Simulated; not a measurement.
# Li2Ge2Hg2Se8, r2SCAN: a self-consistent calculation at fixed positions

Program: an electronic-structure code (development build), plane waves with its own PAW datasets. The cell is a known structure type with other elements put in, then strained and with its atoms displaced. It was generated, and needn't be a real material.

## Input

Lengths are in Å, energies in eV and positions fractional. Keys for the starting density, mixing and convergence are left out.

```yaml
crystal:
  lattice:
    - [-10.079472, 0.044069, 0.120697]
    - [-0.015114, -5.021516, 3.238943]
    - [-0.05881, 4.985197, 3.180147]
  atoms:
    - { symbol: Li, position: [0.990715, 0.232033, 0.239725] }
    - { symbol: Li, position: [0.49501, 0.247731, 0.283748] }
    - { symbol: Ge, position: [0.748688, 0.557076, 0.017913] }
    - { symbol: Ge, position: [0.250869, 0.966605, 0.535311] }
    - { symbol: Hg, position: [0.758185, 0.875672, 0.537912] }
    - { symbol: Hg, position: [0.250006, 0.517212, 0.866038] }
    - { symbol: Se, position: [0.908379, 0.72544, 0.195556] }
    - { symbol: Se, position: [0.096774, 0.186296, 0.712026] }
    - { symbol: Se, position: [0.565832, 0.725426, 0.166455] }
    - { symbol: Se, position: [0.429972, 0.179122, 0.720713] }
    - { symbol: Se, position: [0.763402, 0.118078, 0.922995] }
    - { symbol: Se, position: [0.226201, 0.969106, 0.17698] }
    - { symbol: Se, position: [0.749107, 0.431773, 0.55925] }
    - { symbol: Se, position: [0.280129, 0.560205, 0.417664] }
kpoints:
  mp_grid: { grid: [2, 4, 4], shift: [0.5, 0.0, 0.0] }
magnetization:
  spin_polarized: false
scf:
  occupations: { method: fermi_dirac, width: 0.0273 }
  lower_state_search: "off"
hamiltonian:
  pseudopotentials: { kind: paw }
  xc: r2scan
basis:
  ecutwfc: 500
```

## Result

- Free energy: -80495.3631 eV per cell, -5749.6688 eV per atom (its zero depends on the PAW datasets)
- Energy extrapolated to zero smearing: -80495.3483 eV per cell
- Valence electrons: 202
- k-points at the start of the run: 16
- Spin: not polarised

Electrons near each atom are the smooth valence density's integral over a sphere (radii in Å: Li 1.40, Ge 1.40, Hg 1.40, Se 1.40). The spheres may overlap, only waves up to 11 Å⁻¹ are summed, and the values aren't ionic charges.

| Atom | Electrons |
|---|---|
| Li 1 | 2.36 |
| Li 2 | 2.37 |
| Ge 3 | 13.94 |
| Ge 4 | 14.16 |
| Hg 5 | 19.03 |
| Hg 6 | 18.76 |
| Se 7 | 15.63 |
| Se 8 | 15.59 |
| Se 9 | 15.27 |
| Se 10 | 15.17 |
| Se 11 | 15.49 |
| Se 12 | 15.28 |
| Se 13 | 15.00 |
| Se 14 | 15.12 |

Long-wave Fourier components of the smooth valence density, as its integral over the cell times exp(-iG·r), in electrons:

| h k l | d, Å | Re | Im |
|---|---|---|---|
| 1 0 0 | 10.077 | -1.13 | -0.35 |
| 0 1 0 | 5.431 | 1.46 | 10.6 |
| 0 0 1 | 5.373 | -6.10 | 7.57 |
| 2 0 0 | 5.039 | -77.0 | 5.36 |
| 0 1 -1 | 5.003 | -62.8 | -0.77 |
| 1 1 0 | 4.811 | -8.74 | -6.23 |
| 1 0 1 | 4.790 | 8.52 | 8.27 |
| 1 -1 0 | 4.751 | 19.3 | -4.25 |
| 1 0 -1 | 4.694 | -6.09 | 10.5 |
| 1 -1 1 | 4.497 | -17.9 | 2.63 |
| 1 1 -1 | 4.465 | 18.4 | 4.02 |
| 2 1 0 | 3.722 | 3.83 | -18.1 |
| 2 0 1 | 3.721 | 15.3 | -18.3 |
| 2 -1 0 | 3.666 | 12.7 | 7.02 |

This state isn't known to be the ground state.
